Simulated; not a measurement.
# RbO3, a composed functional: a self-consistent calculation at fixed positions

Program: an electronic-structure code (development build), plane waves with its own PAW datasets. The cell is a crystal's, with a point defect. It was generated, and needn't be a real material.

## Input

Lengths are in Å, energies in eV and positions fractional. Keys for the starting density, mixing and convergence are left out.

```yaml
crystal:
  lattice:
    - [3.998648, 0.031062, -0.001523]
    - [0.031062, 3.949668, -0.003337]
    - [-0.001639, -0.003592, 4.330367]
  atoms:
    - { symbol: Rb, position: [0.994103, 0.010335, 0.995026] }
    - { symbol: O, position: [0.490333, 0.502838, 0.933742] }
    - { symbol: O, position: [0.504468, 0.01035, 0.516488] }
    - { symbol: O, position: [0.99926, 0.505995, 0.459309] }
kpoints:
  mp_grid: { grid: [5, 5, 4], shift: [0.0, 0.0, 0.0] }
magnetization:
  spin_polarized: false
scf:
  occupations: { method: fermi_dirac, width: 0.0818 }
  lower_state_search: "off"
hamiltonian:
  pseudopotentials: { kind: paw }
  xc: { exchange: r2scan, correlation: pbesol }
basis:
  ecutwfc: 500
```

## Result

- Free energy: -4979.7632 eV per cell, -1244.9408 eV per atom (its zero depends on the PAW datasets)
- Energy extrapolated to zero smearing: -4979.6738 eV per cell
- Valence electrons: 27
- k-points at the start of the run: 51
- Spin: not polarised

Electrons near each atom are the smooth valence density's integral over a sphere (radii in Å: Rb 1.40, O 0.95). The spheres may overlap, only waves up to 11 Å⁻¹ are summed, and the values aren't ionic charges.

| Atom | Electrons |
|---|---|
| Rb 1 | 7.53 |
| O 2 | 5.16 |
| O 3 | 5.12 |
| O 4 | 5.13 |

Long-wave Fourier components of the smooth valence density, as its integral over the cell times exp(-iG·r), in electrons:

| h k l | d, Å | Re | Im |
|---|---|---|---|
| 0 0 1 | 4.330 | 0.66 | 1.52 |
| 1 0 0 | 3.998 | 0.72 | 0.07 |
| 0 1 0 | 3.949 | 0.62 | -0.41 |
| 1 0 -1 | 2.939 | 0.21 | 2.86 |
| 1 0 1 | 2.937 | 0.38 | -3.30 |
| 0 1 1 | 2.916 | 0.07 | -0.17 |
| 1 1 0 | 2.832 | -0.24 | 0.59 |
| 1 -1 0 | 2.788 | -0.33 | 0.38 |
| 1 1 -1 | 2.372 | 12.9 | -2.39 |
| 1 1 1 | 2.368 | 12.8 | 1.64 |
| 1 -1 1 | 2.345 | 12.5 | 2.78 |
| 1 -1 -1 | 2.344 | 12.8 | -1.19 |
| 0 0 2 | 2.165 | 10.2 | 3.44 |
| 2 0 0 | 1.999 | 10.3 | 0.34 |

This state isn't known to be the ground state.
